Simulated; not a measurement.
# YOs2Si2, HSE06: a self-consistent calculation at fixed positions

Program: an electronic-structure code (development build), plane waves with its own PAW datasets. The cell is strained, with displaced atoms. It was generated, and needn't be a real material.

## Input

Lengths are in Å, energies in eV and positions fractional. Keys for the starting density, mixing and convergence are left out.

```yaml
crystal:
  lattice:
    - [0.009694, 4.224335, 0.008757]
    - [4.222856, 0.009694, 0.010849]
    - [2.103563, 2.106754, -4.95421]
  atoms:
    - { symbol: "Y", position: [0.984852, 0.989171, 0.988742] }
    - { symbol: Os, position: [0.740567, 0.247495, 0.534227] }
    - { symbol: Os, position: [0.279605, 0.713306, 0.512038] }
    - { symbol: Si, position: [0.362185, 0.412201, 0.253393] }
    - { symbol: Si, position: [0.653595, 0.658063, 0.720215] }
kpoints:
  mp_grid: { grid: [3, 3, 2], shift: [0, 0, 0] }
magnetization:
  spin_polarized: false
scf:
  occupations: { method: fermi_dirac }
hamiltonian:
  pseudopotentials: { kind: paw }
  xc: hse06
basis:
  ecutwfc: 420
```

## Result

The hybrid ran on the mesh above. Its free energy and density were then corrected to a 5×5×4 mesh, by adding the change that a PBE run showed between the two meshes.

- Free energy: -27898.3469 eV per cell, -5579.6694 eV per atom (its zero depends on the PAW datasets)
- Valence electrons: 51
- k-points at the start of the run: 10
- Spin: not polarised

Electrons near each atom are the smooth valence density's integral over a sphere (radii in Å: Y 1.40, Os 1.40, Si 1.40). The spheres may overlap, only waves up to 11 Å⁻¹ are summed, and the values aren't ionic charges.

| Atom | Electrons |
|---|---|
| Y 1 | 8.76 |
| Os 2 | 15.14 |
| Os 3 | 15.18 |
| Si 4 | 3.82 |
| Si 5 | 4.30 |

Long-wave Fourier components of the smooth valence density, as its integral over the cell times exp(-iG·r), in electrons:

| h k l | d, Å | Re | Im |
|---|---|---|---|
| 0 0 1 | 4.964 | -18.1 | 4.30 |
| 0 1 0 | 3.893 | 1.67 | 0.76 |
| 1 0 0 | 3.893 | 1.60 | 0.96 |
| 1 0 1 | 3.881 | 5.04 | 0.79 |
| 0 1 1 | 3.879 | 8.39 | 1.16 |
| 1 1 1 | 2.993 | -11.0 | 2.36 |
| 1 -1 0 | 2.980 | -10.1 | 3.89 |
| 0 1 -1 | 2.611 | 5.90 | -0.16 |
| 1 0 -1 | 2.610 | 8.47 | 0.21 |
| 1 0 2 | 2.600 | 5.43 | 1.03 |
| 0 1 2 | 2.598 | 1.58 | 1.44 |
| 1 1 0 | 2.571 | 19.2 | 1.64 |
| 1 1 2 | 2.556 | 18.3 | -2.10 |
| 1 -1 1 | 2.555 | 18.2 | -4.47 |

This state isn't known to be the ground state.
